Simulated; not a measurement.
# K2OsBr6, r2SCAN: a self-consistent calculation at fixed positions

Program: an electronic-structure code (development build), plane waves with its own PAW datasets. The cell matches entry 1011312 of the Crystallography Open Database, at 0.960 times its volume per atom.

## Input

Lengths are in Å, energies in eV and positions fractional. Keys for the starting density, mixing and convergence are left out.

```yaml
crystal:
  lattice:
    - [0.0, 5.08067723, 5.08067723]
    - [5.08067723, 0.0, 5.08067723]
    - [5.08067723, 5.08067723, 0.0]
  atoms:
    - { symbol: K, position: [0.25, 0.25, 0.25] }
    - { symbol: K, position: [0.75, 0.75, 0.75] }
    - { symbol: Os, position: [0.0, 0.0, 0.0] }
    - { symbol: Br, position: [0.756, 0.244, 0.244] }
    - { symbol: Br, position: [0.244, 0.756, 0.244] }
    - { symbol: Br, position: [0.244, 0.756, 0.756] }
    - { symbol: Br, position: [0.756, 0.244, 0.756] }
    - { symbol: Br, position: [0.244, 0.244, 0.756] }
    - { symbol: Br, position: [0.756, 0.756, 0.244] }
kpoints:
  mp_grid: { grid: [3, 3, 3], shift: [0.0, 0.0, 0.0] }
magnetization:
  spin_polarized: false
scf:
  occupations: { method: gaussian, width: 0.049 }
  lower_state_search: "off"
hamiltonian:
  pseudopotentials: { kind: paw }
  xc: r2scan
basis:
  ecutwfc: 500
```

## Result

- Free energy: -31248.7969 eV per cell, -3472.0885 eV per atom (its zero depends on the PAW datasets)
- Energy extrapolated to zero smearing: -31248.7831 eV per cell
- Valence electrons: 76
- k-points at the start of the run: 4
- Spin: not polarised

Electrons near each atom are the smooth valence density's integral over a sphere (radii in Å: K 1.40, Os 1.40, Br 1.40). The spheres may overlap, only waves up to 11 Å⁻¹ are summed, and the values aren't ionic charges.

| Atom | Electrons |
|---|---|
| K 1 | 7.79 |
| K 2 | 7.79 |
| Os 3 | 14.78 |
| Br 4 | 6.14 |
| Br 5 | 6.14 |
| Br 6 | 6.14 |
| Br 7 | 6.14 |
| Br 8 | 6.14 |
| Br 9 | 6.14 |

Long-wave Fourier components of the smooth valence density, as its integral over the cell times exp(-iG·r), in electrons:

| h k l | d, Å | Re | Im |
|---|---|---|---|
| 0 0 1 | 5.867 | 14.8 | 0.00 |
| 0 1 0 | 5.867 | 14.8 | 0.00 |
| 1 0 0 | 5.867 | 14.8 | 0.00 |
| 1 1 1 | 5.867 | 14.8 | 0.00 |
| 0 1 1 | 5.081 | 9.17 | 0.00 |
| 1 0 1 | 5.081 | 9.17 | 0.00 |
| 1 1 0 | 5.081 | 9.17 | 0.00 |
| 0 1 -1 | 3.593 | 14.4 | 0.00 |
| 1 0 -1 | 3.593 | 14.4 | 0.00 |
| 1 1 2 | 3.593 | 14.4 | 0.00 |
| 1 2 1 | 3.593 | 14.4 | 0.00 |
| 1 -1 0 | 3.593 | 14.4 | 0.00 |
| 2 1 1 | 3.593 | 14.4 | 0.00 |
| 0 1 2 | 3.064 | 9.00 | 0.00 |

This state isn't known to be the ground state.
